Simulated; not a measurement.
# LaH2, r2SCAN: a self-consistent calculation at fixed positions

Program: an electronic-structure code (development build), plane waves with its own PAW datasets. The cell is a known structure type with other elements put in, at an estimated volume. It was generated, and needn't be a real material.

## Input

Lengths are in Å, energies in eV and positions fractional. Keys for the starting density, mixing and convergence are left out.

```yaml
crystal:
  lattice:
    - [0.0, 2.684711, 2.684711]
    - [2.684711, 0.0, 2.684711]
    - [2.684711, 2.684711, 0.0]
  atoms:
    - { symbol: La, position: [0.0, 0.0, 0.0] }
    - { symbol: H, position: [0.25, 0.25, 0.25] }
    - { symbol: H, position: [0.75, 0.75, 0.75] }
kpoints:
  mp_grid: { grid: [6, 6, 6], shift: [0.0, 0.0, 0.0] }
magnetization:
  spin_polarized: false
scf:
  occupations: { method: gaussian, width: 0.1942 }
  lower_state_search: "off"
hamiltonian:
  pseudopotentials: { kind: paw }
  xc: r2scan
basis:
  ecutwfc: 500
```

## Result

- Free energy: -6298.5370 eV per cell, -2099.5123 eV per atom (its zero depends on the PAW datasets)
- Energy extrapolated to zero smearing: -6298.5336 eV per cell
- Valence electrons: 13
- k-points at the start of the run: 16
- Spin: not polarised

Electrons near each atom are the smooth valence density's integral over a sphere (radii in Å: La 1.40, H 0.66). The spheres may overlap, only waves up to 11 Å⁻¹ are summed, and the values aren't ionic charges.

| Atom | Electrons |
|---|---|
| La 1 | 8.27 |
| H 2 | 0.73 |
| H 3 | 0.73 |

Long-wave Fourier components of the smooth valence density, as its integral over the cell times exp(-iG·r), in electrons:

| h k l | d, Å | Re | Im |
|---|---|---|---|
| 0 0 1 | 3.100 | 4.19 | 0.00 |
| 0 1 0 | 3.100 | 4.19 | 0.00 |
| 1 0 0 | 3.100 | 4.19 | 0.00 |
| 1 1 1 | 3.100 | 4.19 | 0.00 |
| 0 1 1 | 2.685 | 1.82 | 0.00 |
| 1 0 1 | 2.685 | 1.82 | 0.00 |
| 1 1 0 | 2.685 | 1.82 | 0.00 |
| 0 1 -1 | 1.898 | 2.10 | 0.00 |
| 1 0 -1 | 1.898 | 2.10 | 0.00 |
| 1 1 2 | 1.898 | 2.10 | 0.00 |
| 1 2 1 | 1.898 | 2.10 | 0.00 |
| 1 -1 0 | 1.898 | 2.10 | 0.00 |
| 2 1 1 | 1.898 | 2.10 | 0.00 |
| 0 1 2 | 1.619 | 0.37 | 0.00 |

This state isn't known to be the ground state.
